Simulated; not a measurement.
# Rb4Sn4H8, r2SCAN: a self-consistent calculation at fixed positions

Program: an electronic-structure code (development build), plane waves with its own PAW datasets. The cell is a known structure type with other elements put in, then strained and with its atoms displaced. It was generated, and needn't be a real material.

## Input

Lengths are in Å, energies in eV and positions fractional. Keys for the starting density, mixing and convergence are left out.

```yaml
crystal:
  lattice:
    - [7.641325, -0.106653, 0.158218]
    - [-0.064158, 4.658318, -0.038735]
    - [0.202647, -0.082472, 10.161007]
  atoms:
    - { symbol: Rb, position: [0.377003, 0.2544, 0.164272] }
    - { symbol: Rb, position: [0.164649, 0.739882, 0.682072] }
    - { symbol: Rb, position: [0.885955, 0.236908, 0.314458] }
    - { symbol: Rb, position: [0.602076, 0.72727, 0.823641] }
    - { symbol: Sn, position: [0.412349, 0.253041, 0.535968] }
    - { symbol: Sn, position: [0.071445, 0.725093, 0.035197] }
    - { symbol: Sn, position: [0.946401, 0.280724, 0.97569] }
    - { symbol: Sn, position: [0.555215, 0.763021, 0.463736] }
    - { symbol: H, position: [0.217585, 0.210935, 0.457007] }
    - { symbol: H, position: [0.29303, 0.768837, 0.997627] }
    - { symbol: H, position: [0.746672, 0.238669, 0.03011] }
    - { symbol: H, position: [0.781442, 0.784282, 0.514722] }
    - { symbol: H, position: [0.079579, 0.777118, 0.214346] }
    - { symbol: H, position: [0.392197, 0.247766, 0.695316] }
    - { symbol: H, position: [0.580557, 0.723636, 0.292596] }
    - { symbol: H, position: [0.901436, 0.223989, 0.781621] }
kpoints:
  mp_grid: { grid: [3, 4, 2], shift: [0.0, 0.5, 0.5] }
magnetization:
  spin_polarized: false
scf:
  occupations: { method: fermi_dirac }
  lower_state_search: "off"
hamiltonian:
  pseudopotentials: { kind: paw }
  xc: r2scan
basis:
  ecutwfc: 500
```

## Result

- Free energy: -37388.9177 eV per cell, -2336.8074 eV per atom (its zero depends on the PAW datasets)
- Energy extrapolated to zero smearing: -37388.7956 eV per cell
- Valence electrons: 100
- k-points at the start of the run: 12
- Spin: not polarised

Electrons near each atom are the smooth valence density's integral over a sphere (radii in Å: Rb 1.40, Sn 1.40, H 0.66). The spheres may overlap, only waves up to 11 Å⁻¹ are summed, and the values aren't ionic charges.

| Atom | Electrons |
|---|---|
| Rb 1 | 7.47 |
| Rb 2 | 7.49 |
| Rb 3 | 7.48 |
| Rb 4 | 7.46 |
| Sn 5 | 12.72 |
| Sn 6 | 12.70 |
| Sn 7 | 12.72 |
| Sn 8 | 12.56 |
| H 9 | 0.66 |
| H 10 | 0.68 |
| H 11 | 0.72 |
| H 12 | 0.62 |
| H 13 | 0.64 |
| H 14 | 0.71 |
| H 15 | 0.65 |
| H 16 | 0.59 |

Long-wave Fourier components of the smooth valence density, as its integral over the cell times exp(-iG·r), in electrons:

| h k l | d, Å | Re | Im |
|---|---|---|---|
| 0 0 1 | 10.154 | 1.31 | -1.03 |
| 1 0 0 | 7.635 | -0.95 | -5.96 |
| 1 0 1 | 6.224 | 36.6 | -1.67 |
| 1 0 -1 | 5.987 | 31.9 | 3.75 |
| 0 0 2 | 5.077 | 25.8 | -2.28 |
| 0 1 0 | 4.657 | -3.26 | -0.09 |
| 1 0 2 | 4.308 | -19.1 | -2.58 |
| 0 1 -1 | 4.258 | 4.60 | 0.95 |
| 0 1 1 | 4.208 | -14.1 | -1.96 |
| 1 0 -2 | 4.151 | 20.0 | -1.48 |
| 1 -1 0 | 4.024 | -2.74 | 3.79 |
| 1 1 0 | 3.928 | -2.24 | -2.67 |
| 2 0 0 | 3.817 | 23.9 | 2.34 |
| 1 -1 1 | 3.787 | -14.3 | -1.74 |

This state isn't known to be the ground state.
